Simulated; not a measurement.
# H8Na2Ga2, a composed functional: a self-consistent calculation at fixed positions

Program: an electronic-structure code (development build), plane waves with its own PAW datasets. The cell is strained, with displaced atoms. It was generated, and needn't be a real material.

## Input

Lengths are in Å, energies in eV and positions fractional. Keys for the starting density, mixing and convergence are left out.

```yaml
crystal:
  lattice:
    - [3.515286, 3.27534, 5.1e-05]
    - [3.458458, -3.213526, 0.117258]
    - [-0.117672, 0.127882, -6.959482]
  atoms:
    - { symbol: H, position: [0.192146, 0.217558, 0.745029] }
    - { symbol: H, position: [0.835123, 0.803286, 0.224066] }
    - { symbol: H, position: [0.229458, 0.14509, 0.24426] }
    - { symbol: H, position: [0.812991, 0.791117, 0.782419] }
    - { symbol: H, position: [0.67816, 0.347943, 0.607111] }
    - { symbol: H, position: [0.300372, 0.712492, 0.071209] }
    - { symbol: H, position: [0.277509, 0.655148, 0.41104] }
    - { symbol: H, position: [0.713858, 0.324418, 0.941917] }
    - { symbol: Na, position: [0.313374, 0.670987, 0.733954] }
    - { symbol: Na, position: [0.630751, 0.345023, 0.245644] }
    - { symbol: Ga, position: [0.885405, 0.12677, 0.766964] }
    - { symbol: Ga, position: [0.201363, 0.796875, 0.262323] }
kpoints:
  mp_grid: { grid: [4, 4, 3], shift: [0.5, 0.0, 0.5] }
magnetization:
  spin_polarized: false
scf:
  occupations: { method: fermi_dirac }
  lower_state_search: "off"
hamiltonian:
  pseudopotentials: { kind: paw }
  xc: { exchange: r2scan, correlation: pbe }
basis:
  ecutwfc: 500
```

## Result

- Free energy: -10685.1265 eV per cell, -890.4272 eV per atom (its zero depends on the PAW datasets)
- Energy extrapolated to zero smearing: -10685.1265 eV per cell
- Valence electrons: 52
- k-points at the start of the run: 24
- Spin: not polarised

Electrons near each atom are the smooth valence density's integral over a sphere (radii in Å: H 0.66, Na 1.40, Ga 1.40). The spheres may overlap, only waves up to 11 Å⁻¹ are summed, and the values aren't ionic charges.

| Atom | Electrons |
|---|---|
| H 1 | 0.69 |
| H 2 | 0.64 |
| H 3 | 0.67 |
| H 4 | 0.65 |
| H 5 | 0.64 |
| H 6 | 0.77 |
| H 7 | 0.88 |
| H 8 | 0.67 |
| Na 9 | 8.18 |
| Na 10 | 8.21 |
| Ga 11 | 12.30 |
| Ga 12 | 12.82 |

Long-wave Fourier components of the smooth valence density, as the integral over the cell of the density times exp(-iG·r), in electrons:

| h k l | d, Å | Re | Im |
|---|---|---|---|
| 0 0 1 | 6.953 | 0.35 | -0.15 |
| 1 0 0 | 4.792 | 3.58 | -4.78 |
| 0 1 0 | 4.704 | 2.48 | 3.17 |
| 0 1 -1 | 3.990 | -5.30 | -6.31 |
| 1 0 1 | 3.953 | -5.35 | 9.45 |
| 1 0 -1 | 3.939 | 7.08 | -3.98 |
| 0 1 1 | 3.809 | 7.36 | 2.17 |
| 1 1 0 | 3.485 | 34.1 | 1.19 |
| 0 0 2 | 3.477 | -34.4 | 1.53 |
| 1 -1 0 | 3.242 | -12.4 | 1.91 |
| 1 1 -1 | 3.159 | -1.65 | -0.13 |
| 1 1 1 | 3.074 | 1.24 | -0.51 |
| 1 -1 1 | 2.981 | -24.3 | 6.04 |
| 1 -1 -1 | 2.898 | 25.7 | -4.78 |

This state isn't known to be the ground state.
